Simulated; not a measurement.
# Pt6Se8As2, r2SCAN: a self-consistent calculation at fixed positions

Program: an electronic-structure code (development build), plane waves with its own PAW datasets. The cell is a crystal's, with a point defect. It was generated, and needn't be a real material.

## Input

Lengths are in Å, energies in eV and positions fractional. Keys for the starting density, mixing and convergence are left out.

```yaml
crystal:
  lattice:
    - [8.042943, -0.170821, 0.037198]
    - [-0.148415, 6.804597, -0.06273]
    - [0.0309, -0.059976, 6.499111]
  atoms:
    - { symbol: Pt, position: [0.013749, 0.133944, 0.492548] }
    - { symbol: Pt, position: [0.495024, 0.836764, 0.030416] }
    - { symbol: Pt, position: [0.23139, 0.338287, 0.001229] }
    - { symbol: Pt, position: [0.26486, 0.696149, 0.48591] }
    - { symbol: Se, position: [0.731785, 0.315552, 0.988109] }
    - { symbol: Pt, position: [0.73738, 0.682259, 0.474714] }
    - { symbol: As, position: [0.997692, 0.819497, 0.007247] }
    - { symbol: As, position: [0.481458, 0.154459, 0.512367] }
    - { symbol: Se, position: [0.982851, 0.790267, 0.628257] }
    - { symbol: Pt, position: [0.504773, 0.179044, 0.143517] }
    - { symbol: Se, position: [0.001283, 0.137504, 0.13335] }
    - { symbol: Se, position: [0.50169, 0.850164, 0.619634] }
    - { symbol: Se, position: [0.248104, 0.334245, 0.591664] }
    - { symbol: Se, position: [0.235944, 0.668175, 0.122902] }
    - { symbol: Se, position: [0.748587, 0.321806, 0.615154] }
    - { symbol: Se, position: [0.73461, 0.677365, 0.132057] }
kpoints:
  mp_grid: { grid: [3, 3, 3], shift: [0.0, 0.0, 0.5] }
magnetization:
  spin_polarized: false
scf:
  occupations: { method: fermi_dirac }
  lower_state_search: "off"
hamiltonian:
  pseudopotentials: { kind: paw }
  xc: r2scan
basis:
  ecutwfc: 500
```

## Result

- Free energy: -128769.8963 eV per cell, -8048.1185 eV per atom (its zero depends on the PAW datasets)
- Energy extrapolated to zero smearing: -128769.7470 eV per cell
- Valence electrons: 266
- k-points at the start of the run: 14
- Spin: not polarised

Electrons near each atom are the smooth valence density's integral over a sphere (radii in Å: Pt 1.40, Se 1.40, As 1.40). The spheres may overlap, only waves up to 11 Å⁻¹ are summed, and the values aren't ionic charges.

| Atom | Electrons |
|---|---|
| Pt 1 | 17.12 |
| Pt 2 | 17.15 |
| Pt 3 | 17.03 |
| Pt 4 | 17.17 |
| Se 5 | 15.24 |
| Pt 6 | 17.31 |
| As 7 | 14.28 |
| As 8 | 14.41 |
| Se 9 | 15.30 |
| Pt 10 | 17.24 |
| Se 11 | 15.36 |
| Se 12 | 15.47 |
| Se 13 | 15.22 |
| Se 14 | 15.44 |
| Se 15 | 15.03 |
| Se 16 | 15.48 |

Long-wave Fourier components of the smooth valence density, as its integral over the cell times exp(-iG·r), in electrons:

| h k l | d, Å | Re | Im |
|---|---|---|---|
| 1 0 0 | 8.037 | -4.48 | -2.97 |
| 0 1 0 | 6.799 | 7.56 | 6.01 |
| 0 0 1 | 6.498 | -5.43 | -12.7 |
| 1 -1 0 | 5.304 | 1.65 | 1.05 |
| 1 1 0 | 5.084 | -3.89 | 2.15 |
| 1 0 1 | 5.075 | -3.25 | 3.98 |
| 1 0 -1 | 5.032 | 0.87 | -1.90 |
| 0 1 -1 | 4.741 | -7.26 | -0.79 |
| 0 1 1 | 4.656 | 0.58 | -6.20 |
| 1 -1 1 | 4.150 | -1.16 | -5.17 |
| 1 -1 -1 | 4.069 | -7.01 | 8.73 |
| 1 1 -1 | 4.020 | 6.14 | 7.23 |
| 2 0 0 | 4.019 | -1.25 | -7.83 |
| 1 1 1 | 3.989 | 0.79 | 4.09 |

This state isn't known to be the ground state.
